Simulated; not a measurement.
# Cd3Sm, PBE: a self-consistent calculation at fixed positions

Program: an electronic-structure code (development build), plane waves with its own PAW datasets. The cell is a known structure type with other elements put in, then strained and with its atoms displaced. It was generated, and needn't be a real material.

## Input

Lengths are in Å, energies in eV and positions fractional. Keys for the starting density, mixing and convergence are left out.

```yaml
crystal:
  lattice:
    - [4.481771, 0.000864, -0.007383]
    - [0.000864, 4.563868, 0.000745]
    - [-0.007383, 0.000745, 4.516121]
  atoms:
    - { symbol: Cd, position: [0.015574, 0.514621, 0.549548] }
    - { symbol: Cd, position: [0.559187, 0.037828, 0.509238] }
    - { symbol: Cd, position: [0.509271, 0.516123, 0.926412] }
    - { symbol: Sm, position: [0.936803, 0.999835, 0.996135] }
kpoints:
  mp_grid: { grid: [4, 4, 4], shift: [0.0, 0.0, 0.5] }
magnetization:
  spin_polarized: false
scf:
  occupations: { method: fermi_dirac }
  lower_state_search: "off"
hamiltonian:
  pseudopotentials: { kind: paw }
  xc: pbe
basis:
  ecutwfc: 420
```

## Result

- Free energy: -33003.0728 eV per cell, -8250.7682 eV per atom (its zero depends on the PAW datasets)
- Energy extrapolated to zero smearing: -33002.6397 eV per cell
- Valence electrons: 76
- k-points at the start of the run: 32
- Spin: not polarised

Electrons near each atom are the smooth valence density's integral over a sphere (radii in Å: Cd 1.40, Sm 1.40). The spheres may overlap, only waves up to 11 Å⁻¹ are summed, and the values aren't ionic charges.

| Atom | Electrons |
|---|---|
| Cd 1 | 18.85 |
| Cd 2 | 18.89 |
| Cd 3 | 18.88 |
| Sm 4 | 13.82 |

Long-wave Fourier components of the smooth valence density, as its integral over the cell times exp(-iG·r), in electrons:

| h k l | d, Å | Re | Im |
|---|---|---|---|
| 0 1 0 | 4.564 | -5.07 | -0.68 |
| 0 0 1 | 4.516 | -5.67 | 13.7 |
| 1 0 0 | 4.482 | -4.62 | 9.93 |
| 0 1 1 | 3.211 | -4.49 | -6.13 |
| 0 1 -1 | 3.210 | -2.81 | 12.8 |
| 1 1 0 | 3.198 | -2.97 | 12.0 |
| 1 -1 0 | 3.197 | -5.46 | 6.14 |
| 1 0 -1 | 3.186 | -4.01 | 2.97 |
| 1 0 1 | 3.176 | -4.67 | -1.97 |
| 1 1 -1 | 2.613 | 39.0 | -9.19 |
| 1 -1 -1 | 2.613 | 41.5 | 0.50 |
| 1 1 1 | 2.607 | 38.3 | -6.67 |
| 1 -1 1 | 2.606 | 40.6 | 2.76 |
| 0 2 0 | 2.282 | 36.8 | -8.98 |

This state isn't known to be the ground state.
